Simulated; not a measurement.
# TmPd2Si2, r2SCAN: a self-consistent calculation at fixed positions

Program: an electronic-structure code (development build), plane waves with its own PAW datasets. The cell is strained, with displaced atoms. It was generated, and needn't be a real material.

## Input

Lengths are in Å, energies in eV and positions fractional. Keys for the starting density, mixing and convergence are left out.

```yaml
crystal:
  lattice:
    - [0.001808, 3.959369, -0.000958]
    - [3.992923, 0.001808, -0.009388]
    - [2.008685, 1.981744, -4.805812]
  atoms:
    - { symbol: Tm, position: [0.988662, 0.963539, 0.050667] }
    - { symbol: Pd, position: [0.751315, 0.24363, 0.541002] }
    - { symbol: Pd, position: [0.263807, 0.771186, 0.4883] }
    - { symbol: Si, position: [0.395778, 0.365334, 0.235082] }
    - { symbol: Si, position: [0.643163, 0.603097, 0.770739] }
kpoints:
  mp_grid: { grid: [5, 5, 4], shift: [0.0, 0.0, 0.0] }
magnetization:
  spin_polarized: false
scf:
  occupations: { method: gaussian, width: 0.0308 }
  lower_state_search: standard
hamiltonian:
  pseudopotentials: { kind: paw }
  xc: r2scan
basis:
  ecutwfc: 500
```

## Result

- Free energy: -28174.9856 eV per cell, -5634.9971 eV per atom (its zero depends on the PAW datasets)
- Energy extrapolated to zero smearing: -28174.9814 eV per cell
- Valence electrons: 67
- k-points at the start of the run: 51
- Spin: not polarised

Electrons near each atom are the smooth valence density's integral over a sphere (radii in Å: Tm 1.40, Pd 1.40, Si 1.40). The spheres may overlap, only waves up to 11 Å⁻¹ are summed, and the values aren't ionic charges.

| Atom | Electrons |
|---|---|
| Tm 1 | 20.97 |
| Pd 2 | 17.86 |
| Pd 3 | 17.85 |
| Si 4 | 4.07 |
| Si 5 | 4.20 |

Long-wave Fourier components of the smooth valence density, as its integral over the cell times exp(-iG·r), in electrons:

| h k l | d, Å | Re | Im |
|---|---|---|---|
| 0 0 1 | 4.801 | -10.5 | -3.36 |
| 0 1 1 | 3.693 | 16.9 | -2.07 |
| 0 1 0 | 3.681 | 16.8 | 3.61 |
| 1 0 1 | 3.661 | 10.9 | -3.42 |
| 1 0 0 | 3.660 | 13.9 | 1.60 |
| 1 1 1 | 2.813 | -4.78 | 3.78 |
| 1 -1 0 | 2.810 | -5.39 | -2.80 |
| 0 1 2 | 2.503 | 8.76 | -4.42 |
| 0 1 -1 | 2.491 | 7.59 | 7.15 |
| 1 0 2 | 2.490 | 17.8 | -8.87 |
| 1 0 -1 | 2.488 | 17.5 | 5.42 |
| 1 1 2 | 2.431 | 31.1 | -9.69 |
| 1 -1 -1 | 2.428 | 32.5 | 3.93 |
| 1 1 0 | 2.423 | 31.9 | 2.25 |

This state isn't known to be the ground state.
